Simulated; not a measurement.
# Ho3Al9, a composed functional: a self-consistent calculation at fixed positions

Program: an electronic-structure code (development build), plane waves with its own PAW datasets. The cell is strained, with displaced atoms. It was generated, and needn't be a real material.

## Input

Lengths are in Å, energies in eV and positions fractional. Keys for the starting density, mixing and convergence are left out.

```yaml
crystal:
  lattice:
    - [6.199778, 0.004428, 0.036171]
    - [-3.096054, 5.355281, -0.000243]
    - [0.038706, -3.548157, 7.077592]
  atoms:
    - { symbol: Ho, position: [0.974964, 0.990389, 0.009774] }
    - { symbol: Al, position: [0.497748, 0.03212, 0.002338] }
    - { symbol: Al, position: [0.011303, 0.537672, 0.019866] }
    - { symbol: Al, position: [0.493826, 0.498766, 0.002521] }
    - { symbol: Ho, position: [0.210424, 0.427218, 0.653544] }
    - { symbol: Ho, position: [0.789327, 0.542125, 0.32574] }
    - { symbol: Al, position: [0.307362, 0.62375, 0.345966] }
    - { symbol: Al, position: [0.743608, 0.014005, 0.310314] }
    - { symbol: Al, position: [0.278983, 0.027789, 0.3137] }
    - { symbol: Al, position: [0.255256, 0.955266, 0.659458] }
    - { symbol: Al, position: [0.705666, 0.440669, 0.66894] }
    - { symbol: Al, position: [0.718866, 0.982899, 0.679009] }
kpoints:
  mp_grid: { grid: [4, 4, 3], shift: [0.0, 0.0, 0.0] }
magnetization:
  spin_polarized: false
scf:
  occupations: { method: fermi_dirac, width: 0.0183 }
  lower_state_search: "off"
hamiltonian:
  pseudopotentials: { kind: paw }
  xc:
    exchange: { pbe: { weight: 1.0, kappa: 0.998, mu: 0.2483 } }
    correlation: pbesol
basis:
  ecutwfc: 420
```

## Result

- Free energy: -39021.5572 eV per cell, -3251.7964 eV per atom (its zero depends on the PAW datasets)
- Energy extrapolated to zero smearing: -39021.4991 eV per cell
- Valence electrons: 90
- k-points at the start of the run: 26
- Spin: not polarised

Electrons near each atom are the smooth valence density's integral over a sphere (radii in Å: Ho 1.40, Al 1.40). The spheres may overlap, only waves up to 11 Å⁻¹ are summed, and the values aren't ionic charges.

| Atom | Electrons |
|---|---|
| Ho 1 | 19.12 |
| Al 2 | 2.09 |
| Al 3 | 2.11 |
| Al 4 | 2.06 |
| Ho 5 | 19.06 |
| Ho 6 | 19.14 |
| Al 7 | 2.14 |
| Al 8 | 2.12 |
| Al 9 | 2.15 |
| Al 10 | 2.08 |
| Al 11 | 2.02 |
| Al 12 | 2.03 |

Long-wave Fourier components of the smooth valence density, as its integral over the cell times exp(-iG·r), in electrons:

| h k l | d, Å | Re | Im |
|---|---|---|---|
| 0 0 1 | 7.089 | -0.08 | -2.98 |
| 1 0 0 | 5.223 | 22.6 | 2.63 |
| 1 -1 0 | 5.192 | 18.1 | 0.61 |
| 0 1 -1 | 5.187 | 20.1 | 2.27 |
| 1 -1 1 | 4.801 | -12.4 | 1.38 |
| 0 1 0 | 4.797 | -12.8 | -1.26 |
| 1 0 -1 | 4.767 | -14.3 | 6.11 |
| 1 0 1 | 3.804 | 35.3 | 3.02 |
| 1 -1 -1 | 3.763 | 37.7 | -2.02 |
| 0 1 -2 | 3.761 | 36.3 | 1.92 |
| 0 0 2 | 3.545 | 0.52 | -4.20 |
| 1 -1 2 | 3.344 | 36.7 | 0.29 |
| 0 1 1 | 3.342 | 36.0 | 3.23 |
| 1 0 -2 | 3.312 | 33.6 | 1.04 |

This state isn't known to be the ground state.
